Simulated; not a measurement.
# Ce4Si4Mn4, r2SCAN: a self-consistent calculation at fixed positions

Program: an electronic-structure code (development build), plane waves with its own PAW datasets. The cell is a known structure type with other elements put in, then strained and with its atoms displaced. It was generated, and needn't be a real material.

## Input

Lengths are in Å, energies in eV and positions fractional. Keys for the starting density, mixing and convergence are left out.

```yaml
crystal:
  lattice:
    - [7.271434, -0.115808, -0.170324]
    - [-0.067277, 4.104224, -0.01669]
    - [-0.195772, -0.033022, 8.227868]
  atoms:
    - { symbol: Ce, position: [0.020706, 0.260424, 0.682847] }
    - { symbol: Ce, position: [0.464304, 0.750174, 0.178368] }
    - { symbol: Ce, position: [0.53038, 0.245064, 0.820993] }
    - { symbol: Ce, position: [0.973953, 0.747719, 0.31781] }
    - { symbol: Si, position: [0.273437, 0.251598, 0.381728] }
    - { symbol: Si, position: [0.216835, 0.747762, 0.88251] }
    - { symbol: Si, position: [0.773792, 0.262544, 0.125807] }
    - { symbol: Si, position: [0.72695, 0.755955, 0.633173] }
    - { symbol: Mn, position: [0.125661, 0.25247, 0.055077] }
    - { symbol: Mn, position: [0.364002, 0.754409, 0.557454] }
    - { symbol: Mn, position: [0.641801, 0.253435, 0.43964] }
    - { symbol: Mn, position: [0.866588, 0.758379, 0.937126] }
kpoints:
  mp_grid: { grid: [3, 5, 3], shift: [0.5, 0.5, 0.0] }
magnetization:
  spin_polarized: false
scf:
  occupations: { method: gaussian, width: 0.2425 }
  lower_state_search: standard
hamiltonian:
  pseudopotentials: { kind: paw }
  xc: r2scan
basis:
  ecutwfc: 500
```

## Result

- Free energy: -44530.3255 eV per cell, -3710.8605 eV per atom (its zero depends on the PAW datasets)
- Energy extrapolated to zero smearing: -44529.9360 eV per cell
- Valence electrons: 124
- k-points at the start of the run: 23
- Spin: not polarised

Electrons near each atom are the smooth valence density's integral over a sphere (radii in Å: Ce 1.40, Si 1.40, Mn 1.40). The spheres may overlap, only waves up to 11 Å⁻¹ are summed, and the values aren't ionic charges.

| Atom | Electrons |
|---|---|
| Ce 1 | 9.34 |
| Ce 2 | 9.32 |
| Ce 3 | 9.32 |
| Ce 4 | 9.33 |
| Si 5 | 3.37 |
| Si 6 | 3.40 |
| Si 7 | 3.38 |
| Si 8 | 3.40 |
| Mn 9 | 14.32 |
| Mn 10 | 14.28 |
| Mn 11 | 14.25 |
| Mn 12 | 14.33 |

Long-wave Fourier components of the smooth valence density, as its integral over the cell times exp(-iG·r), in electrons:

| h k l | d, Å | Re | Im |
|---|---|---|---|
| 0 0 1 | 8.221 | 0.56 | 0.55 |
| 1 0 0 | 7.262 | 1.67 | 0.85 |
| 1 0 -1 | 5.575 | 20.5 | -0.46 |
| 1 0 1 | 5.319 | 19.1 | 0.19 |
| 0 0 2 | 4.110 | 18.3 | 1.23 |
| 0 1 0 | 4.103 | 0.05 | 0.00 |
| 0 1 -1 | 3.684 | 0.19 | -0.66 |
| 0 1 1 | 3.657 | 0.66 | 0.42 |
| 1 0 -2 | 3.652 | 20.1 | -1.27 |
| 2 0 0 | 3.631 | 10.5 | 0.66 |
| 1 -1 0 | 3.623 | -2.12 | 0.81 |
| 1 1 0 | 3.523 | 1.14 | -0.44 |
| 1 0 2 | 3.507 | -19.5 | -0.39 |
| 2 0 -1 | 3.381 | 10.2 | -0.80 |

This state isn't known to be the ground state.
